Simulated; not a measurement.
# KTm2H, PBE +U: a self-consistent calculation at fixed positions

Program: an electronic-structure code (development build), plane waves with its own PAW datasets. The cell is a known structure type with other elements put in, at an estimated volume. It was generated, and needn't be a real material.

## Input

Lengths are in Å, energies in eV and positions fractional. Keys for the starting density, mixing and convergence are left out.

```yaml
crystal:
  lattice:
    - [0.0, -2.32865903, 3.7099052]
    - [1.48840743, -1.79089414, -3.7099052]
    - [6.4451579, 0.0, 0.0]
  atoms:
    - { symbol: K, position: [0.0, 0.0, 0.0] }
    - { symbol: Tm, position: [0.5833, 0.1666, 0.2501], spin: 2.0 }
    - { symbol: Tm, position: [0.4167, 0.8334, 0.7499], spin: -2.0 }
    - { symbol: H, position: [0.5, 0.0, 0.5] }
kpoints:
  mp_grid: { grid: [5, 5, 3], shift: [0.0, 0.5, 0.5] }
magnetization:
  spin_polarized: true
scf:
  occupations: { method: fermi_dirac, width: 0.0312 }
hamiltonian:
  pseudopotentials: { kind: paw }
  xc: pbe
  hubbard:
    projectors: all-electron-ortho-atomic
    sites: [{ species: Tm, l: f, u_eff: 4.83 }]
basis:
  ecutwfc: 420
```

## Result

- Free energy: -27368.2403 eV per cell, -6842.0601 eV per atom (its zero depends on the PAW datasets)
- Energy extrapolated to zero smearing: -27368.2370 eV per cell
- Valence electrons: 56
- k-points at the start of the run: 24
- Spin: collinear
- Total spin moment of the cell: about 0.0 μB

Electrons near each atom are the smooth valence density's integral over a sphere (radii in Å: K 1.40, Tm 1.40, H 0.66). The spheres may overlap, only waves up to 11 Å⁻¹ are summed, and the values aren't ionic charges. The spin moments are the program's own, from other spheres that don't overlap.

| Atom | Electrons | Spin moment, μB |
|---|---|---|
| K 1 | 8.01 | 0.00 |
| Tm 2 | 21.33 | 0.93 |
| Tm 3 | 21.33 | -0.93 |
| H 4 | 1.10 | 0.00 |

Long-wave Fourier components of the smooth valence density, as its integral over the cell times exp(-iG·r), in electrons:

| h k l | d, Å | Re | Im |
|---|---|---|---|
| 0 0 1 | 5.928 | 6.36 | 0.00 |
| 0 1 1 | 3.710 | -25.5 | 0.00 |
| 1 0 0 | 3.710 | -25.6 | 0.00 |
| 1 -1 0 | 3.710 | -25.6 | 0.00 |
| 1 0 1 | 3.489 | 23.4 | 0.00 |
| 0 1 0 | 3.489 | 23.4 | 0.00 |
| 1 -1 -1 | 3.489 | 23.4 | 0.00 |
| 0 0 2 | 2.964 | -25.5 | 0.00 |
| 0 1 2 | 2.886 | -9.83 | 0.00 |
| 1 0 -1 | 2.886 | -9.84 | 0.00 |
| 1 -1 1 | 2.886 | -9.84 | 0.00 |
| 1 0 2 | 2.595 | 28.6 | 0.00 |
| 1 -1 -2 | 2.595 | 28.6 | 0.00 |
| 0 1 -1 | 2.595 | 28.7 | 0.00 |

This state isn't known to be the ground state. An open f shell has many self-consistent states, and a run often ends in a higher one.
